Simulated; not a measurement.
# Si2Au2Nb, PBEsol with spin-orbit coupling: a self-consistent calculation at fixed positions

Program: an electronic-structure code (development build), plane waves with its own PAW datasets. The cell is a known structure type with other elements put in, at an estimated volume. It was generated, and needn't be a real material.

## Input

Lengths are in Å, energies in eV and positions fractional. Keys for the starting density, mixing and convergence are left out.

```yaml
crystal:
  lattice:
    - [0.0, 4.10573009, 0.0]
    - [4.10573009, 0.0, 0.0]
    - [2.05286454, 2.05286454, -4.94551679]
  atoms:
    - { symbol: Si, position: [0.375, 0.375, 0.25] }
    - { symbol: Si, position: [0.625, 0.625, 0.75] }
    - { symbol: Au, position: [0.75, 0.25, 0.5] }
    - { symbol: Au, position: [0.25, 0.75, 0.5] }
    - { symbol: Nb, position: [0.0, 0.0, 0.0], spin: 1, spin_axis: [0.0, 1.0, 0.0] }
kpoints:
  mp_grid: { grid: [5, 5, 4], shift: [0.5, 0.5, 0.5] }
magnetization:
  noncollinear: true
  spin_orbit: true
scf:
  occupations: { method: fermi_dirac }
hamiltonian:
  pseudopotentials: { kind: paw_fr }
  xc: pbesol
basis:
  ecutwfc: 420
```

## Result

- Free energy: -31826.0096 eV per cell, -6365.2019 eV per atom (its zero depends on the PAW datasets)
- Energy extrapolated to zero smearing: -31825.9484 eV per cell
- Valence electrons: 59
- k-points at the start of the run: 50
- Spin: spinor wavefunctions
- Total spin moment of the cell: about (0.0, 0.0, 0.0) μB

Electrons near each atom are the smooth valence density's integral over a sphere (radii in Å: Si 1.40, Au 1.40, Nb 1.40). The spheres may overlap, only waves up to 11 Å⁻¹ are summed, and the values aren't ionic charges. The spin moments are the program's own, under a smooth weight round each atom that overlaps its neighbours', so an atom can show some of a neighbour's spin and they needn't add up to the total.

| Atom | Electrons | Spin moment (x, y, z), μB |
|---|---|---|
| Si 1 | 3.87 | 0.00, 0.00, 0.00 |
| Si 2 | 3.87 | 0.00, 0.00, 0.00 |
| Au 3 | 18.30 | 0.00, 0.00, 0.00 |
| Au 4 | 18.30 | 0.00, 0.00, 0.00 |
| Nb 5 | 11.01 | 0.01, 0.01, 0.00 |

Long-wave Fourier components of the smooth valence density, as its integral over the cell times exp(-iG·r), in electrons:

| h k l | d, Å | Re | Im |
|---|---|---|---|
| 0 0 1 | 4.946 | -21.3 | 0.00 |
| 0 1 1 | 3.792 | 5.86 | 0.00 |
| 1 0 1 | 3.792 | 5.86 | 0.00 |
| 0 1 0 | 3.792 | 5.86 | 0.00 |
| 1 0 0 | 3.792 | 5.86 | 0.00 |
| 1 1 1 | 2.903 | -14.3 | 0.00 |
| 1 -1 0 | 2.903 | -14.3 | 0.00 |
| 0 1 2 | 2.571 | 6.35 | 0.00 |
| 0 1 -1 | 2.571 | 6.35 | 0.00 |
| 1 0 2 | 2.571 | 6.35 | 0.00 |
| 1 0 -1 | 2.571 | 6.35 | 0.00 |
| 1 1 0 | 2.504 | 24.7 | 0.00 |
| 1 1 2 | 2.504 | 24.7 | 0.00 |
| 1 -1 1 | 2.504 | 24.7 | 0.00 |

This state isn't known to be the ground state.
